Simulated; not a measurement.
# Br6C2H2, a composed functional: a self-consistent calculation at fixed positions

Program: an electronic-structure code (development build), plane waves with its own PAW datasets. The cell matches entry 1504397 of the Crystallography Open Database, at 0.978 times its volume per atom.

## Input

Lengths are in Å, energies in eV and positions fractional. Keys for the starting density, mixing and convergence are left out.

```yaml
crystal:
  lattice:
    - [6.265071, 0.0, 0.0]
    - [-3.132536, 5.425715, 0.0]
    - [0.0, 0.0, 7.097946]
  atoms:
    - { symbol: Br, position: [0.69166, 0.63432, 0.0] }
    - { symbol: Br, position: [0.05734, 0.69166, 0.5] }
    - { symbol: Br, position: [0.36568, 0.05734, 0.0] }
    - { symbol: Br, position: [0.30834, 0.36568, 0.5] }
    - { symbol: Br, position: [0.94266, 0.30834, 0.0] }
    - { symbol: Br, position: [0.63432, 0.94266, 0.5] }
    - { symbol: C, position: [0.6667, 0.3333, 0.08] }
    - { symbol: C, position: [0.3334, 0.6667, 0.58] }
    - { symbol: H, position: [0.6667, 0.3333, 0.231] }
    - { symbol: H, position: [0.3334, 0.6667, 0.731] }
kpoints:
  mp_grid: { grid: [2, 2, 2], shift: [0, 0, 0] }
magnetization:
  spin_polarized: false
scf:
  occupations: { method: fermi_dirac }
hamiltonian:
  pseudopotentials: { kind: paw }
  xc: { exchange: pbe, correlation: pbe, exx: { coeff: 0.111 } }
basis:
  ecutwfc: 420
```

## Result

The hybrid ran on the mesh above. Its free energy and density were then corrected to a 4×4×3 mesh, by adding the change that a PBE run showed between the two meshes.

- Free energy: -17236.6674 eV per cell, -1723.6667 eV per atom (its zero depends on the PAW datasets)
- Valence electrons: 52
- k-points at the start of the run: 8
- Spin: not polarised

Electrons near each atom are the smooth valence density's integral over a sphere (radii in Å: Br 1.40, C 1.06, H 0.66). The spheres may overlap, only waves up to 11 Å⁻¹ are summed, and the values aren't ionic charges.

| Atom | Electrons |
|---|---|
| Br 1 | 6.22 |
| Br 2 | 6.22 |
| Br 3 | 6.22 |
| Br 4 | 6.22 |
| Br 5 | 6.22 |
| Br 6 | 6.22 |
| C 7 | 4.18 |
| C 8 | 4.18 |
| H 9 | 0.90 |
| H 10 | 0.90 |

Long-wave Fourier components of the smooth valence density, as its integral over the cell times exp(-iG·r), in electrons:

| h k l | d, Å | Re | Im |
|---|---|---|---|
| 0 1 0 | 5.426 | -5.01 | 0.00 |
| 1 -1 0 | 5.426 | -5.01 | 0.00 |
| 1 0 0 | 5.426 | -5.01 | 0.00 |
| 0 1 1 | 4.311 | -3.65 | -9.43 |
| 0 1 -1 | 4.311 | 3.65 | -9.43 |
| 1 -1 1 | 4.311 | -3.66 | -9.42 |
| 1 -1 -1 | 4.311 | 3.65 | -9.43 |
| 1 0 1 | 4.311 | 3.66 | 9.42 |
| 1 0 -1 | 4.311 | -3.65 | 9.43 |
| 0 0 2 | 3.549 | 22.9 | -5.00 |
| 1 -2 0 | 3.132 | -2.40 | 0.00 |
| 1 1 0 | 3.132 | -2.40 | 0.00 |
| 2 -1 0 | 3.132 | -2.40 | 0.00 |
| 0 1 2 | 2.970 | -1.07 | 1.93 |

This state isn't known to be the ground state.
